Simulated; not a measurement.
# CsS3Hg, PBE: a self-consistent calculation at fixed positions

Program: an electronic-structure code (development build), plane waves with its own PAW datasets. The cell is a crystal's, with a point defect. It was generated, and needn't be a real material.

## Input

Lengths are in Å, energies in eV and positions fractional. Keys for the starting density, mixing and convergence are left out.

```yaml
crystal:
  lattice:
    - [4.853157, -0.00866, 0.008821]
    - [-0.00866, 4.767375, -0.046416]
    - [0.008821, -0.046416, 4.937111]
  atoms:
    - { symbol: Cs, position: [0.004448, 0.080913, 0.034658] }
    - { symbol: S, position: [0.451152, 0.496499, 0.546607] }
    - { symbol: S, position: [0.079935, 0.52715, 0.479359] }
    - { symbol: S, position: [0.452903, 0.040261, 0.553856] }
    - { symbol: Hg, position: [0.512148, 0.532436, 0.96276] }
kpoints:
  mp_grid: { grid: [4, 4, 4], shift: [0.5, 0.0, 0.0] }
magnetization:
  spin_polarized: false
scf:
  occupations: { method: fermi_dirac }
  lower_state_search: "off"
hamiltonian:
  pseudopotentials: { kind: paw }
  xc: pbe
basis:
  ecutwfc: 420
```

## Result

- Free energy: -22188.2355 eV per cell, -4437.6471 eV per atom (its zero depends on the PAW datasets)
- Energy extrapolated to zero smearing: -22188.2067 eV per cell
- Valence electrons: 47
- k-points at the start of the run: 32
- Spin: not polarised

Electrons near each atom are the smooth valence density's integral over a sphere (radii in Å: Cs 1.40, S 1.32, Hg 1.40). The spheres may overlap, only waves up to 11 Å⁻¹ are summed, and the values aren't ionic charges.

| Atom | Electrons |
|---|---|
| Cs 1 | 6.75 |
| S 2 | 6.26 |
| S 3 | 5.74 |
| S 4 | 5.38 |
| Hg 5 | 18.90 |

Long-wave Fourier components of the smooth valence density, as its integral over the cell times exp(-iG·r), in electrons:

| h k l | d, Å | Re | Im |
|---|---|---|---|
| 0 0 1 | 4.936 | 8.87 | 4.70 |
| 1 0 0 | 4.853 | -15.1 | -3.59 |
| 0 1 0 | 4.767 | -15.2 | 0.10 |
| 1 0 1 | 3.467 | -6.71 | -2.00 |
| 0 1 -1 | 3.462 | -6.15 | 4.45 |
| 1 0 -1 | 3.455 | -6.92 | 10.5 |
| 1 -1 0 | 3.407 | 14.1 | 3.71 |
| 0 1 1 | 3.397 | -7.51 | -2.02 |
| 1 1 0 | 3.395 | 13.6 | -2.88 |
| 1 -1 1 | 2.825 | 15.9 | 4.89 |
| 1 1 -1 | 2.812 | 14.7 | -8.71 |
| 1 -1 -1 | 2.783 | 15.1 | -0.13 |
| 1 1 1 | 2.783 | 15.4 | -4.22 |
| 0 0 2 | 2.468 | 15.0 | 2.41 |

This state isn't known to be the ground state.
